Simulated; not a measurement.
# Li4Sn2Zn2, PBE: a self-consistent calculation at fixed positions

Program: an electronic-structure code (development build), plane waves with its own PAW datasets. The cell is strained, with displaced atoms. It was generated, and needn't be a real material.

## Input

Lengths are in Å, energies in eV and positions fractional. Keys for the starting density, mixing and convergence are left out.

```yaml
crystal:
  lattice:
    - [-3.438138, 6.73299, 3.262039]
    - [3.394711, 4.6e-05, 3.21852]
    - [3.375026, 3.325073, 0.019731]
  atoms:
    - { symbol: Li, position: [0.123292, 0.371658, 0.28614] }
    - { symbol: Li, position: [0.619749, 0.881019, 0.24255] }
    - { symbol: Li, position: [0.389345, 0.100687, 0.776502] }
    - { symbol: Li, position: [0.882283, 0.602114, 0.758286] }
    - { symbol: Sn, position: [0.991333, 0.967324, 0.006917] }
    - { symbol: Sn, position: [0.512888, 0.509874, 0.988765] }
    - { symbol: Zn, position: [0.224845, 0.747733, 0.538655] }
    - { symbol: Zn, position: [0.746174, 0.204319, 0.521874] }
kpoints:
  mp_grid: { grid: [3, 5, 5], shift: [0.5, 0.0, 0.5] }
magnetization:
  spin_polarized: false
scf:
  occupations: { method: fermi_dirac }
  lower_state_search: "off"
hamiltonian:
  pseudopotentials: { kind: paw }
  xc: pbe
basis:
  ecutwfc: 420
```

## Result

- Free energy: -19507.2217 eV per cell, -2438.4027 eV per atom (its zero depends on the PAW datasets)
- Energy extrapolated to zero smearing: -19507.1744 eV per cell
- Valence electrons: 64
- k-points at the start of the run: 38
- Spin: not polarised

Electrons near each atom are the smooth valence density's integral over a sphere (radii in Å: Li 1.40, Sn 1.40, Zn 1.40). The spheres may overlap, only waves up to 11 Å⁻¹ are summed, and the values aren't ionic charges.

| Atom | Electrons |
|---|---|
| Li 1 | 2.73 |
| Li 2 | 2.76 |
| Li 3 | 2.70 |
| Li 4 | 2.79 |
| Sn 5 | 12.23 |
| Sn 6 | 12.23 |
| Zn 7 | 10.99 |
| Zn 8 | 11.01 |

Long-wave Fourier components of the smooth valence density, as its integral over the cell times exp(-iG·r), in electrons:

| h k l | d, Å | Re | Im |
|---|---|---|---|
| 1 0 0 | 7.727 | 1.40 | 1.91 |
| 0 1 1 | 4.060 | -3.23 | 1.83 |
| 1 0 1 | 3.998 | -1.00 | 0.54 |
| 0 1 0 | 3.904 | 2.47 | 2.96 |
| 2 0 0 | 3.864 | 1.78 | -3.98 |
| 1 1 1 | 3.832 | 0.77 | 0.39 |
| 1 -1 0 | 3.829 | -0.11 | -0.46 |
| 0 0 1 | 3.800 | 1.01 | 3.85 |
| 1 -1 -1 | 3.396 | 27.3 | 0.44 |
| 2 0 1 | 3.345 | 27.8 | 0.78 |
| 1 1 0 | 3.219 | 26.1 | 4.82 |
| 2 -1 0 | 3.096 | -4.26 | -0.17 |
| 2 1 1 | 3.028 | 1.33 | 3.45 |
| 1 0 -1 | 3.023 | -2.36 | 1.67 |

This state isn't known to be the ground state.
